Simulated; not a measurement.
# YbCuGa3, HSE06: a self-consistent calculation at fixed positions

Program: an electronic-structure code (development build), plane waves with its own PAW datasets. The cell is a known structure type with other elements put in, then strained and with its atoms displaced. It was generated, and needn't be a real material.

## Input

Lengths are in Å, energies in eV and positions fractional. Keys for the starting density, mixing and convergence are left out.

```yaml
crystal:
  lattice:
    - [-0.005818, 4.047166, 0.041129]
    - [3.991028, -0.005818, -0.030986]
    - [2.032223, 1.968089, -5.166372]
  atoms:
    - { symbol: Yb, position: [0.124487, 0.135193, 0.773221], spin: 1.0 }
    - { symbol: Cu, position: [0.502591, 0.506525, 0.978757], spin: 1.0 }
    - { symbol: Ga, position: [0.873126, 0.361847, 0.251502] }
    - { symbol: Ga, position: [0.362061, 0.861882, 0.271211] }
    - { symbol: Ga, position: [0.754117, 0.756344, 0.525684] }
kpoints:
  mp_grid: { grid: [3, 3, 2], shift: [0, 0, 0] }
magnetization:
  spin_polarized: true
scf:
  occupations: { method: fermi_dirac }
hamiltonian:
  pseudopotentials: { kind: paw }
  xc: hse06
basis:
  ecutwfc: 420
```

## Result

The hybrid ran on the mesh above. Its free energy and density were then corrected to a 5×5×4 mesh, by adding the change that a PBE run showed between the two meshes.

- Free energy: -31769.8139 eV per cell, -6353.9628 eV per atom (its zero depends on the PAW datasets)
- Valence electrons: 82
- k-points at the start of the run: 10
- Spin: collinear
- Total spin moment of the cell: about 0.3 μB

Electrons near each atom are the smooth valence density's integral over a sphere (radii in Å: Yb 1.40, Cu 1.40, Ga 1.40). The spheres may overlap, only waves up to 11 Å⁻¹ are summed, and the values aren't ionic charges. The spin moments are the program's own, from other spheres that don't overlap.

| Atom | Electrons | Spin moment, μB |
|---|---|---|
| Yb 1 | 22.05 | 0.32 |
| Cu 2 | 18.87 | 0.00 |
| Ga 3 | 12.27 | 0.00 |
| Ga 4 | 12.27 | 0.00 |
| Ga 5 | 12.51 | 0.00 |

Long-wave Fourier components of the smooth valence density, as its integral over the cell times exp(-iG·r), in electrons:

| h k l | d, Å | Re | Im |
|---|---|---|---|
| 0 0 1 | 5.170 | 7.37 | 2.11 |
| 1 0 0 | 3.795 | -2.09 | -3.05 |
| 1 0 1 | 3.743 | -2.60 | -0.45 |
| 0 1 1 | 3.742 | -3.33 | -2.33 |
| 0 1 0 | 3.704 | -3.37 | -3.01 |
| 1 -1 0 | 2.845 | 21.3 | 2.19 |
| 1 1 1 | 2.838 | 20.7 | -5.20 |
| 1 0 -1 | 2.651 | -20.5 | -17.3 |
| 0 1 2 | 2.629 | -18.0 | 20.1 |
| 1 0 2 | 2.598 | -16.5 | 16.5 |
| 0 1 -1 | 2.589 | -22.6 | -18.2 |
| 0 0 2 | 2.585 | -9.64 | 7.59 |
| 1 -1 -1 | 2.520 | 8.86 | -33.5 |
| 1 1 0 | 2.491 | 6.33 | -30.8 |

This state isn't known to be the ground state.
